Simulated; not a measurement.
# La3F7K2, PBE: a self-consistent calculation at fixed positions

Program: an electronic-structure code (development build), plane waves with its own PAW datasets. The cell is a stack of two films. It was generated, and needn't be a real material.

## Input

Lengths are in Å, energies in eV and positions fractional. Keys for the starting density, mixing and convergence are left out.

```yaml
crystal:
  lattice:
    - [4.862953, -0.089581, 0.0359]
    - [-0.075004, 4.193912, 0.093416]
    - [0.1125, 0.349634, 15.754367]
  atoms:
    - { symbol: La, position: [0.764315, 0.770662, 0.097343] }
    - { symbol: La, position: [0.370272, 0.832691, 0.291335] }
    - { symbol: La, position: [0.90121, 0.822494, 0.454323] }
    - { symbol: F, position: [0.333345, 0.228064, 0.089709] }
    - { symbol: F, position: [0.813525, 0.290618, 0.27134] }
    - { symbol: F, position: [0.278006, 0.370676, 0.463913] }
    - { symbol: K, position: [0.976379, 0.665195, 0.749304] }
    - { symbol: K, position: [0.467313, 0.173106, 0.904684] }
    - { symbol: F, position: [0.509122, 0.690001, 0.660184] }
    - { symbol: F, position: [0.932269, 0.216482, 0.661555] }
    - { symbol: F, position: [0.487922, 0.677853, 0.845553] }
    - { symbol: F, position: [0.941359, 0.217734, 0.850883] }
kpoints:
  mp_grid: { grid: [4, 4, 2], shift: [0.0, 0.0, 0.5] }
magnetization:
  spin_polarized: false
scf:
  occupations: { method: fermi_dirac }
  lower_state_search: "off"
hamiltonian:
  pseudopotentials: { kind: paw }
  xc: pbe
basis:
  ecutwfc: 420
```

## Result

- Free energy: -27485.5627 eV per cell, -2290.4636 eV per atom (its zero depends on the PAW datasets)
- Energy extrapolated to zero smearing: -27485.2557 eV per cell
- Valence electrons: 100
- k-points at the start of the run: 16
- Spin: not polarised

Electrons near each atom are the smooth valence density's integral over a sphere (radii in Å: La 1.40, F 0.96, K 1.40). The spheres may overlap, only waves up to 11 Å⁻¹ are summed, and the values aren't ionic charges.

| Atom | Electrons |
|---|---|
| La 1 | 8.09 |
| La 2 | 8.21 |
| La 3 | 8.09 |
| F 4 | 6.60 |
| F 5 | 6.59 |
| F 6 | 6.60 |
| K 7 | 7.89 |
| K 8 | 7.99 |
| F 9 | 6.47 |
| F 10 | 6.52 |
| F 11 | 6.64 |
| F 12 | 6.61 |

Long-wave Fourier components of the smooth valence density, as its integral over the cell times exp(-iG·r), in electrons:

| h k l | d, Å | Re | Im |
|---|---|---|---|
| 0 0 1 | 15.741 | 1.85 | 5.88 |
| 0 0 2 | 7.871 | -10.9 | 7.62 |
| 0 0 3 | 5.247 | -5.90 | -6.92 |
| 1 0 0 | 4.860 | -1.45 | 4.20 |
| 1 0 1 | 4.665 | -13.3 | 6.28 |
| 1 0 -1 | 4.623 | -8.11 | -2.07 |
| 0 1 0 | 4.189 | -1.12 | -0.74 |
| 1 0 2 | 4.165 | -0.39 | -10.4 |
| 1 0 -2 | 4.106 | -9.13 | -5.79 |
| 0 1 1 | 4.094 | 2.85 | -12.6 |
| 0 1 -1 | 4.003 | 6.41 | -1.03 |
| 0 0 4 | 3.935 | -10.4 | 0.13 |
| 0 1 2 | 3.768 | 6.27 | -5.24 |
| 0 1 -2 | 3.631 | -0.21 | -7.69 |

This state isn't known to be the ground state.
